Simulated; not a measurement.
# As2Al2N9Cs2, a composed functional: a self-consistent calculation at fixed positions

Program: an electronic-structure code (development build), plane waves with its own PAW datasets. The cell is a known structure type with other elements put in, at an estimated volume, with no exact symmetry. It was generated, and needn't be a real material.

## Input

Lengths are in Å, energies in eV and positions fractional. Keys for the starting density, mixing and convergence are left out.

```yaml
crystal:
  lattice:
    - [7.05512207, 0.00492547, 0.06853092]
    - [-0.71899651, 7.98461607, -0.01546071]
    - [-1.49538634, -1.60804402, 4.47703684]
  atoms:
    - { symbol: As, position: [0.849149, 0.271502, 0.118476] }
    - { symbol: As, position: [0.153201, 0.710289, 0.874216] }
    - { symbol: Al, position: [0.717104, 0.461119, 0.674815] }
    - { symbol: Al, position: [0.286792, 0.534439, 0.348085] }
    - { symbol: "N", position: [0.789338, 0.282925, 0.44511] }
    - { symbol: "N", position: [0.202535, 0.728219, 0.579163] }
    - { symbol: "N", position: [0.771245, 0.103239, 0.876837] }
    - { symbol: "N", position: [0.229644, 0.889003, 0.121263] }
    - { symbol: "N", position: [0.759493, 0.431056, 0.042497] }
    - { symbol: "N", position: [0.234732, 0.559587, 0.947044] }
    - { symbol: "N", position: [0.915141, 0.673775, 0.787075] }
    - { symbol: "N", position: [0.094495, 0.32235, 0.193939] }
    - { symbol: "N", position: [0.49893, 0.497658, 0.510701] }
    - { symbol: Cs, position: [0.681517, 0.86511, 0.270395] }
    - { symbol: Cs, position: [0.29609, 0.147398, 0.703226] }
kpoints:
  mp_grid: { grid: [3, 3, 4], shift: [0.0, 0.0, 0.0] }
magnetization:
  spin_polarized: false
scf:
  occupations: { method: fermi_dirac }
  lower_state_search: "off"
hamiltonian:
  pseudopotentials: { kind: paw }
  xc: { exchange: b88, correlation: vwn5 }
basis:
  ecutwfc: 420
```

## Result

- Free energy: -25931.4849 eV per cell, -1728.7657 eV per atom (its zero depends on the PAW datasets)
- Energy extrapolated to zero smearing: -25931.2063 eV per cell
- Valence electrons: 99
- k-points at the start of the run: 19
- Spin: not polarised

Electrons near each atom are the smooth valence density's integral over a sphere (radii in Å: As 1.40, Al 1.40, N 1.02, Cs 1.40). The spheres may overlap, only waves up to 11 Å⁻¹ are summed, and the values aren't ionic charges.

| Atom | Electrons |
|---|---|
| As 1 | 17.99 |
| As 2 | 18.68 |
| Al 3 | 4.31 |
| Al 4 | 4.01 |
| N 5 | 4.92 |
| N 6 | 5.03 |
| N 7 | 5.41 |
| N 8 | 5.15 |
| N 9 | 5.19 |
| N 10 | 5.42 |
| N 11 | 5.11 |
| N 12 | 5.04 |
| N 13 | 5.09 |
| Cs 14 | 6.73 |
| Cs 15 | 6.73 |

Long-wave Fourier components of the smooth valence density, as its integral over the cell times exp(-iG·r), in electrons:

| h k l | d, Å | Re | Im |
|---|---|---|---|
| 0 1 0 | 7.516 | -12.4 | -0.89 |
| 1 0 0 | 6.624 | 17.3 | -0.64 |
| 1 -1 0 | 5.522 | -29.5 | 1.76 |
| 0 1 -1 | 4.599 | 14.4 | 1.97 |
| 1 1 0 | 4.555 | 21.4 | 0.98 |
| 0 0 1 | 4.490 | 18.4 | 1.74 |
| 1 0 -1 | 4.475 | 0.29 | -0.49 |
| 1 1 -1 | 4.252 | 25.7 | -0.20 |
| 0 2 0 | 3.758 | -21.3 | -1.23 |
| 1 -2 0 | 3.576 | -8.75 | 2.46 |
| 1 -1 -1 | 3.536 | -33.2 | 3.05 |
| 0 2 -1 | 3.527 | -33.5 | -0.91 |
| 1 -1 1 | 3.433 | -3.08 | 1.70 |
| 0 1 1 | 3.384 | -17.0 | -2.02 |

This state isn't known to be the ground state.
